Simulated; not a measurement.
# V4BSe8, r2SCAN: a self-consistent calculation at fixed positions

Program: an electronic-structure code (development build), plane waves with its own PAW datasets. The cell is a known structure type with other elements put in, at an estimated volume. It was generated, and needn't be a real material.

## Input

Lengths are in Å, energies in eV and positions fractional. Keys for the starting density, mixing and convergence are left out.

```yaml
crystal:
  lattice:
    - [0.0, 5.088699, 5.088699]
    - [5.088699, 0.0, 5.088699]
    - [5.088699, 5.088699, 0.0]
  atoms:
    - { symbol: V, position: [0.606, 0.606, 0.606] }
    - { symbol: V, position: [0.182, 0.606, 0.606] }
    - { symbol: V, position: [0.606, 0.606, 0.182] }
    - { symbol: V, position: [0.606, 0.182, 0.606] }
    - { symbol: B, position: [0.0, 0.0, 0.0] }
    - { symbol: Se, position: [0.3707, 0.3707, 0.3707] }
    - { symbol: Se, position: [0.8879, 0.3707, 0.3707] }
    - { symbol: Se, position: [0.3707, 0.3707, 0.8879] }
    - { symbol: Se, position: [0.3707, 0.8879, 0.3707] }
    - { symbol: Se, position: [0.8642, 0.8642, 0.8642] }
    - { symbol: Se, position: [0.4074, 0.8642, 0.8642] }
    - { symbol: Se, position: [0.8642, 0.8642, 0.4074] }
    - { symbol: Se, position: [0.8642, 0.4074, 0.8642] }
kpoints:
  mp_grid: { grid: [3, 3, 3], shift: [0.0, 0.0, 0.0] }
magnetization:
  spin_polarized: false
scf:
  occupations: { method: fermi_dirac }
  lower_state_search: "off"
hamiltonian:
  pseudopotentials: { kind: paw }
  xc: r2scan
basis:
  ecutwfc: 500
```

## Result

- Free energy: -55657.5971 eV per cell, -4281.3536 eV per atom (its zero depends on the PAW datasets)
- Energy extrapolated to zero smearing: -55657.4086 eV per cell
- Valence electrons: 183
- k-points at the start of the run: 4
- Spin: not polarised

Electrons near each atom are the smooth valence density's integral over a sphere (radii in Å: V 1.40, B 1.15, Se 1.40). The spheres may overlap, only waves up to 11 Å⁻¹ are summed, and the values aren't ionic charges.

| Atom | Electrons |
|---|---|
| V 1 | 12.27 |
| V 2 | 12.27 |
| V 3 | 12.27 |
| V 4 | 12.27 |
| B 5 | 2.16 |
| Se 6 | 15.19 |
| Se 7 | 15.19 |
| Se 8 | 15.19 |
| Se 9 | 15.19 |
| Se 10 | 15.02 |
| Se 11 | 15.02 |
| Se 12 | 15.02 |
| Se 13 | 15.02 |

Long-wave Fourier components of the smooth valence density, as its integral over the cell times exp(-iG·r), in electrons:

| h k l | d, Å | Re | Im |
|---|---|---|---|
| 0 0 1 | 5.876 | -22.0 | 13.2 |
| 0 1 0 | 5.876 | -22.0 | 13.2 |
| 1 0 0 | 5.876 | -22.0 | 13.2 |
| 1 1 1 | 5.876 | -22.0 | -13.2 |
| 0 1 1 | 5.089 | 2.07 | 0.00 |
| 1 0 1 | 5.089 | 2.07 | 0.00 |
| 1 1 0 | 5.089 | 2.07 | 0.00 |
| 0 1 -1 | 3.598 | 4.57 | 0.00 |
| 1 0 -1 | 3.598 | 4.57 | 0.00 |
| 1 1 2 | 3.598 | 4.57 | 0.00 |
| 1 2 1 | 3.598 | 4.57 | 0.00 |
| 1 -1 0 | 3.598 | 4.57 | 0.00 |
| 2 1 1 | 3.598 | 4.57 | 0.00 |
| 0 1 2 | 3.069 | 9.80 | 10.4 |

This state isn't known to be the ground state.
